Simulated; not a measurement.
# ReO6N3, a composed functional: a self-consistent calculation at fixed positions

Program: an electronic-structure code (development build), plane waves with its own PAW datasets. The cell is a known structure type with other elements put in, at an estimated volume. It was generated, and needn't be a real material.

## Input

Lengths are in Å, energies in eV and positions fractional. Keys for the starting density, mixing and convergence are left out.

```yaml
crystal:
  lattice:
    - [4.99659, 2.884782, 1.284242]
    - [-4.99659, 2.884782, 1.284242]
    - [0.0, -5.769564, 1.284242]
  atoms:
    - { symbol: Re, position: [0.2723, 0.2723, 0.2723] }
    - { symbol: O, position: [0.5591, 0.15312, 0.15308] }
    - { symbol: O, position: [0.15308, 0.5591, 0.15312] }
    - { symbol: O, position: [0.15312, 0.15308, 0.5591] }
    - { symbol: O, position: [0.6049, 0.86067, 0.86063] }
    - { symbol: O, position: [0.86063, 0.6049, 0.86067] }
    - { symbol: O, position: [0.86067, 0.86063, 0.6049] }
    - { symbol: "N", position: [0.4255, 0.88584, 0.88586] }
    - { symbol: "N", position: [0.88586, 0.4255, 0.88584] }
    - { symbol: "N", position: [0.88584, 0.88586, 0.4255] }
kpoints:
  mp_grid: { grid: [5, 5, 5], shift: [0.0, 0.0, 0.0] }
magnetization:
  spin_polarized: false
scf:
  occupations: { method: fermi_dirac }
  lower_state_search: "off"
hamiltonian:
  pseudopotentials: { kind: paw }
  xc:
    exchange: { pbe: { weight: 1.0, kappa: 0.917, mu: 0.2446 } }
    correlation: pbesol
basis:
  ecutwfc: 420
```

## Result

- Free energy: -15490.9944 eV per cell, -1549.0994 eV per atom (its zero depends on the PAW datasets)
- Energy extrapolated to zero smearing: -15490.8670 eV per cell
- Valence electrons: 66
- k-points at the start of the run: 23
- Spin: not polarised

Electrons near each atom are the smooth valence density's integral over a sphere (radii in Å: Re 1.40, O 0.95, N 1.02). The spheres may overlap, only waves up to 11 Å⁻¹ are summed, and the values aren't ionic charges.

| Atom | Electrons |
|---|---|
| Re 1 | 13.07 |
| O 2 | 6.18 |
| O 3 | 6.18 |
| O 4 | 6.18 |
| O 5 | 6.10 |
| O 6 | 6.10 |
| O 7 | 6.10 |
| N 8 | 6.65 |
| N 9 | 6.65 |
| N 10 | 6.65 |

Long-wave Fourier components of the smooth valence density, as its integral over the cell times exp(-iG·r), in electrons:

| h k l | d, Å | Re | Im |
|---|---|---|---|
| 1 -1 0 | 4.997 | 9.17 | 0.00 |
| 0 1 -1 | 4.997 | 9.17 | 0.00 |
| 1 0 -1 | 4.997 | 9.17 | 0.00 |
| 0 1 0 | 3.520 | 4.02 | -2.19 |
| 1 0 0 | 3.520 | 4.02 | -2.19 |
| 0 0 1 | 3.520 | 4.02 | -2.19 |
| 1 -2 1 | 2.885 | -5.45 | 2.85 |
| 2 -1 -1 | 2.885 | -5.45 | -2.85 |
| 1 1 -2 | 2.885 | -5.45 | 2.85 |
| 1 1 -1 | 2.877 | -19.1 | -3.56 |
| 1 -1 1 | 2.877 | -19.1 | -3.56 |
| 1 -1 -1 | 2.877 | -19.1 | 3.56 |
| 2 -2 0 | 2.498 | 17.0 | -0.01 |
| 0 2 -2 | 2.498 | 17.0 | -0.01 |

This state isn't known to be the ground state.
